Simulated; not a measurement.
# Rh3NiLa2, HSE06: a self-consistent calculation at fixed positions

Program: an electronic-structure code (development build), plane waves with its own PAW datasets. The cell is a crystal's, with a point defect. It was generated, and needn't be a real material.

## Input

Lengths are in Å, energies in eV and positions fractional. Keys for the starting density, mixing and convergence are left out.

```yaml
crystal:
  lattice:
    - [-0.045213, 3.752782, 3.840844]
    - [3.792672, 0.013502, 3.782128]
    - [3.800892, 3.702286, 0.005283]
  atoms:
    - { symbol: Rh, position: [0.637639, 0.615555, 0.61102] }
    - { symbol: Rh, position: [0.086793, 0.652098, 0.615965] }
    - { symbol: Ni, position: [0.646137, 0.627291, 0.107043] }
    - { symbol: Rh, position: [0.649929, 0.119477, 0.608891] }
    - { symbol: La, position: [0.027964, 0.971017, 0.996783] }
    - { symbol: La, position: [0.266571, 0.2289, 0.2474] }
kpoints:
  mp_grid: { grid: [2, 3, 3], shift: [0, 0, 0] }
magnetization:
  spin_polarized: false
scf:
  occupations: { method: fermi_dirac }
hamiltonian:
  pseudopotentials: { kind: paw }
  xc: hse06
basis:
  ecutwfc: 420
```

## Result

The hybrid ran on the mesh above. Its free energy and density were then corrected to a 4×4×4 mesh, by adding the change that a PBE run showed between the two meshes.

- Free energy: -37564.4617 eV per cell, -6260.7436 eV per atom (its zero depends on the PAW datasets)
- Valence electrons: 91
- k-points at the start of the run: 10
- Spin: not polarised

Electrons near each atom are the smooth valence density's integral over a sphere (radii in Å: Rh 1.40, Ni 1.38, La 1.40). The spheres may overlap, only waves up to 11 Å⁻¹ are summed, and the values aren't ionic charges.

| Atom | Electrons |
|---|---|
| Rh 1 | 16.47 |
| Rh 2 | 16.53 |
| Ni 3 | 17.75 |
| Rh 4 | 16.50 |
| La 5 | 8.35 |
| La 6 | 8.34 |

Long-wave Fourier components of the smooth valence density, as its integral over the cell times exp(-iG·r), in electrons:

| h k l | d, Å | Re | Im |
|---|---|---|---|
| 1 0 0 | 4.427 | -9.01 | 19.2 |
| 1 1 1 | 4.358 | -14.4 | -13.9 |
| 0 0 1 | 4.348 | -12.2 | 10.2 |
| 0 1 0 | 4.336 | -11.7 | 16.8 |
| 0 1 1 | 3.819 | -2.82 | 2.70 |
| 1 1 0 | 3.808 | -1.79 | -2.47 |
| 1 0 1 | 3.720 | -3.98 | 1.51 |
| 1 0 -1 | 2.716 | 3.27 | -3.77 |
| 2 1 1 | 2.684 | 9.79 | -7.89 |
| 1 2 1 | 2.678 | 9.45 | -1.20 |
| 1 -1 0 | 2.678 | 10.0 | -6.74 |
| 1 1 2 | 2.652 | 2.82 | 0.36 |
| 0 1 -1 | 2.639 | 2.59 | 0.69 |
| 1 -1 -1 | 2.315 | 16.4 | 14.6 |

This state isn't known to be the ground state.
